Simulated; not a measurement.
# Ni3Se2Pb2, PBE: a self-consistent calculation at fixed positions

Program: an electronic-structure code (development build), plane waves with its own PAW datasets. The cell is strained, with displaced atoms. It was generated, and needn't be a real material.

## Input

Lengths are in Å, energies in eV and positions fractional. Keys for the starting density, mixing and convergence are left out.

```yaml
crystal:
  lattice:
    - [2.73347, 4.67218, -0.037834]
    - [-2.775813, 4.696627, 0.005851]
    - [-0.022924, -3.138591, 4.573851]
  atoms:
    - { symbol: Ni, position: [0.997365, 0.998759, 0.510331] }
    - { symbol: Ni, position: [0.494402, 0.002956, 0.500372] }
    - { symbol: Ni, position: [0.005909, 0.50432, 0.518702] }
    - { symbol: Se, position: [0.269278, 0.273114, 0.825446] }
    - { symbol: Se, position: [0.722651, 0.709891, 0.154763] }
    - { symbol: Pb, position: [0.497702, 0.498757, 0.500573] }
    - { symbol: Pb, position: [0.999518, 0.00285, 0.001061] }
kpoints:
  mp_grid: { grid: [4, 4, 4], shift: [0.5, 0.5, 0.5] }
magnetization:
  spin_polarized: false
scf:
  occupations: { method: fermi_dirac, width: 0.0322 }
  lower_state_search: "off"
hamiltonian:
  pseudopotentials: { kind: paw }
  xc: pbe
basis:
  ecutwfc: 420
```

## Result

- Free energy: -52270.8035 eV per cell, -7467.2576 eV per atom (its zero depends on the PAW datasets)
- Energy extrapolated to zero smearing: -52270.7947 eV per cell
- Valence electrons: 114
- k-points at the start of the run: 32
- Spin: not polarised

Electrons near each atom are the smooth valence density's integral over a sphere (radii in Å: Ni 1.38, Se 1.40, Pb 1.40). The spheres may overlap, only waves up to 11 Å⁻¹ are summed, and the values aren't ionic charges.

| Atom | Electrons |
|---|---|
| Ni 1 | 18.22 |
| Ni 2 | 18.08 |
| Ni 3 | 18.19 |
| Se 4 | 15.70 |
| Se 5 | 15.37 |
| Pb 6 | 12.11 |
| Pb 7 | 12.08 |

Long-wave Fourier components of the smooth valence density, as its integral over the cell times exp(-iG·r), in electrons:

| h k l | d, Å | Re | Im |
|---|---|---|---|
| 0 0 1 | 4.563 | -33.7 | 3.74 |
| 0 1 0 | 4.517 | 10.6 | -0.28 |
| 1 0 0 | 4.447 | 11.9 | -1.09 |
| 1 1 -1 | 4.441 | 10.7 | -0.69 |
| 1 0 -1 | 3.923 | -19.5 | -0.77 |
| 0 1 -1 | 3.893 | -20.0 | 0.73 |
| 1 1 0 | 3.853 | -19.8 | -0.68 |
| 0 1 1 | 2.794 | 15.8 | 0.79 |
| 1 1 -2 | 2.772 | 16.0 | -1.02 |
| 1 -1 0 | 2.754 | 21.0 | -0.85 |
| 1 0 1 | 2.750 | 16.5 | 4.55 |
| 1 2 -1 | 2.727 | 20.8 | -0.13 |
| 2 1 -1 | 2.706 | 20.6 | -0.79 |
| 1 0 -2 | 2.387 | -3.12 | 5.06 |

This state isn't known to be the ground state.
